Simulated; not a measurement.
# PdTe, PBE: a self-consistent calculation at fixed positions

Program: an electronic-structure code (development build), plane waves with its own PAW datasets. The cell is a known structure type with other elements put in, then strained and with its atoms displaced. It was generated, and needn't be a real material.

## Input

Lengths are in Å, energies in eV and positions fractional. Keys for the starting density, mixing and convergence are left out.

```yaml
crystal:
  lattice:
    - [-0.033427, 3.111126, 3.018343]
    - [2.896647, -0.018673, 3.003589]
    - [2.75463, 2.954355, 0.123343]
  atoms:
    - { symbol: Pd, position: [0.986039, 0.008914, 0.064082] }
    - { symbol: Te, position: [0.450271, 0.488236, 0.523458] }
kpoints:
  mp_grid: { grid: [5, 5, 6], shift: [0.5, 0.5, 0.0] }
magnetization:
  spin_polarized: false
scf:
  occupations: { method: methfessel_paxton, width: 0.0281 }
  lower_state_search: "off"
hamiltonian:
  pseudopotentials: { kind: paw }
  xc: pbe
basis:
  ecutwfc: 420
```

## Result

- Free energy: -13953.0204 eV per cell, -6976.5102 eV per atom (its zero depends on the PAW datasets)
- Energy extrapolated to zero smearing: -13953.0204 eV per cell
- Valence electrons: 34
- k-points at the start of the run: 76
- Spin: not polarised

Electrons near each atom are the smooth valence density's integral over a sphere (radii in Å: Pd 1.40, Te 1.40). The spheres may overlap, only waves up to 11 Å⁻¹ are summed, and the values aren't ionic charges.

| Atom | Electrons |
|---|---|
| Pd 1 | 17.13 |
| Te 2 | 13.98 |

Long-wave Fourier components of the smooth valence density, as its integral over the cell times exp(-iG·r), in electrons:

| h k l | d, Å | Re | Im |
|---|---|---|---|
| 1 0 0 | 3.467 | 2.88 | -2.10 |
| 0 1 0 | 3.455 | 2.43 | -1.50 |
| 1 1 1 | 3.420 | 1.83 | -7.11 |
| 0 0 1 | 3.234 | 1.50 | -3.37 |
| 1 0 1 | 3.035 | 20.4 | -2.12 |
| 1 1 0 | 2.945 | 19.9 | 3.78 |
| 0 1 1 | 2.837 | 18.8 | -5.60 |
| 2 1 1 | 2.166 | 13.6 | 1.13 |
| 1 -1 0 | 2.139 | 14.4 | 2.72 |
| 1 2 1 | 2.085 | 13.2 | -1.34 |
| 0 1 -1 | 2.065 | 13.4 | 4.02 |
| 1 1 2 | 2.012 | 11.4 | -4.69 |
| 1 0 -1 | 2.004 | 11.9 | 6.17 |
| 2 0 1 | 1.864 | 1.62 | -3.98 |

This state isn't known to be the ground state.
